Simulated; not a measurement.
# Te2Rh2, PBEsol: a self-consistent calculation at fixed positions

Program: an electronic-structure code (development build), plane waves with its own PAW datasets. The cell is a known structure type with other elements put in, at an estimated volume. It was generated, and needn't be a real material.

## Input

Lengths are in Å, energies in eV and positions fractional. Keys for the starting density, mixing and convergence are left out.

```yaml
crystal:
  lattice:
    - [0.0, 3.88567168, 0.0]
    - [3.36637286, -1.94283584, 0.0]
    - [-1.11952822, 1.94283584, -6.53270544]
  atoms:
    - { symbol: Te, position: [0.598, 0.902, 0.706] }
    - { symbol: Te, position: [0.402, 0.098, 0.294] }
    - { symbol: Rh, position: [0.87, 0.629, 0.889], spin: 1, spin_axis: [1.0, 0.0, 0.0] }
    - { symbol: Rh, position: [0.13, 0.371, 0.111], spin: 1, spin_axis: [1.0, 0.0, 0.0] }
kpoints:
  mp_grid: { grid: [5, 5, 3], shift: [0.5, 0.5, 0.0] }
magnetization:
  noncollinear: true
  spin_orbit: false
  spin_spiral: { q: [0.0, 0.0, 0.0] }
scf:
  occupations: { method: gaussian, width: 0.0804 }
hamiltonian:
  pseudopotentials: { kind: paw }
  xc: pbesol
basis:
  ecutwfc: 420
```

## Result

- Free energy: -26480.9755 eV per cell, -6620.2439 eV per atom (its zero depends on the PAW datasets)
- Energy extrapolated to zero smearing: -26480.9712 eV per cell
- Valence electrons: 66
- k-points at the start of the run: 38
- Spin: spinor wavefunctions, with every site's spin moment under 0.01 μB

Electrons near each atom are the smooth valence density's integral over a sphere (radii in Å: Te 1.40, Rh 1.40). The spheres may overlap, only waves up to 11 Å⁻¹ are summed, and the values aren't ionic charges.

| Atom | Electrons |
|---|---|
| Te 1 | 14.17 |
| Te 2 | 14.17 |
| Rh 3 | 16.47 |
| Rh 4 | 16.47 |

Long-wave Fourier components of the smooth valence density, as the integral over the cell of the density times exp(-iG·r), in electrons:

| h k l | d, Å | Re | Im |
|---|---|---|---|
| 0 0 1 | 6.533 | 15.8 | 0.00 |
| 0 1 0 | 3.318 | 0.52 | 0.00 |
| 1 0 0 | 3.317 | -0.63 | 0.00 |
| 1 -1 1 | 3.317 | -0.63 | 0.00 |
| 0 0 2 | 3.266 | -13.2 | 0.00 |
| 0 1 -1 | 3.183 | 5.18 | 0.00 |
| 1 0 1 | 3.183 | -5.32 | 0.00 |
| 1 -1 0 | 3.183 | -5.31 | 0.00 |
| 0 1 1 | 2.775 | -33.3 | 0.00 |
| 1 0 -1 | 2.774 | 33.3 | 0.00 |
| 1 -1 2 | 2.774 | 33.3 | 0.00 |
| 1 0 2 | 2.554 | 4.92 | 0.00 |
| 1 -1 -1 | 2.554 | 4.92 | 0.00 |
| 0 1 -2 | 2.553 | -5.01 | 0.00 |

This state isn't known to be the ground state.
